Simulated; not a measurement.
# Nb2CdSe2O6, a composed functional: a self-consistent calculation at fixed positions

Program: an electronic-structure code (development build), plane waves with its own PAW datasets. The cell is a known structure type with other elements put in, at an estimated volume. It was generated, and needn't be a real material.

## Input

Lengths are in Å, energies in eV and positions fractional. Keys for the starting density, mixing and convergence are left out.

```yaml
crystal:
  lattice:
    - [5.329202, 0.0, 0.0]
    - [-2.664601, 4.615225, 0.0]
    - [0.0, -3.076814, 5.907908]
  atoms:
    - { symbol: Nb, position: [0.80396, 0.60782, 0.41178] }
    - { symbol: Nb, position: [0.19604, 0.39218, 0.58822] }
    - { symbol: Cd, position: [0.0, 0.0, 0.0] }
    - { symbol: Se, position: [0.624, 0.2479, 0.8719] }
    - { symbol: Se, position: [0.376, 0.7521, 0.1281] }
    - { symbol: O, position: [0.74196, 0.01822, 0.76018] }
    - { symbol: O, position: [0.74196, 0.48392, 0.76018] }
    - { symbol: O, position: [0.27626, 0.01822, 0.76018] }
    - { symbol: O, position: [0.25804, 0.98178, 0.23982] }
    - { symbol: O, position: [0.72374, 0.98178, 0.23982] }
    - { symbol: O, position: [0.25804, 0.51608, 0.23982] }
kpoints:
  mp_grid: { grid: [4, 5, 3], shift: [0.5, 0.0, 0.5] }
magnetization:
  spin_polarized: false
scf:
  occupations: { method: fermi_dirac }
  lower_state_search: "off"
hamiltonian:
  pseudopotentials: { kind: paw }
  xc: { exchange: { rpbe: 0.89, slater: 0.11 }, correlation: lda }
basis:
  ecutwfc: 420
```

## Result

- Free energy: -31897.2986 eV per cell, -2899.7544 eV per atom (its zero depends on the PAW datasets)
- Energy extrapolated to zero smearing: -31897.1780 eV per cell
- Valence electrons: 114
- k-points at the start of the run: 30
- Spin: not polarised

Electrons near each atom are the smooth valence density's integral over a sphere (radii in Å: Nb 1.40, Cd 1.40, Se 1.40, O 0.95). The spheres may overlap, only waves up to 11 Å⁻¹ are summed, and the values aren't ionic charges.

| Atom | Electrons |
|---|---|
| Nb 1 | 11.04 |
| Nb 2 | 11.04 |
| Cd 3 | 19.07 |
| Se 4 | 18.48 |
| Se 5 | 18.48 |
| O 6 | 5.98 |
| O 7 | 5.98 |
| O 8 | 5.98 |
| O 9 | 5.98 |
| O 10 | 5.98 |
| O 11 | 5.98 |

Long-wave Fourier components of the smooth valence density, as its integral over the cell times exp(-iG·r), in electrons:

| h k l | d, Å | Re | Im |
|---|---|---|---|
| 0 0 1 | 5.908 | 21.0 | 0.00 |
| 1 -1 0 | 4.466 | 1.48 | 0.00 |
| 0 1 -1 | 4.466 | 1.51 | 0.00 |
| 1 0 0 | 4.466 | 1.51 | 0.00 |
| 0 1 0 | 4.093 | 12.4 | 0.00 |
| 1 0 -1 | 4.093 | 12.4 | 0.00 |
| 1 -1 1 | 4.093 | 12.4 | 0.00 |
| 1 -1 -1 | 3.196 | -14.6 | 0.00 |
| 1 0 1 | 3.196 | -14.6 | 0.00 |
| 0 1 -2 | 3.196 | -14.6 | 0.00 |
| 0 0 2 | 2.954 | -7.17 | 0.00 |
| 0 1 1 | 2.811 | 43.8 | 0.00 |
| 1 0 -2 | 2.811 | 43.8 | 0.00 |
| 1 -1 2 | 2.811 | 43.8 | 0.00 |

This state isn't known to be the ground state.
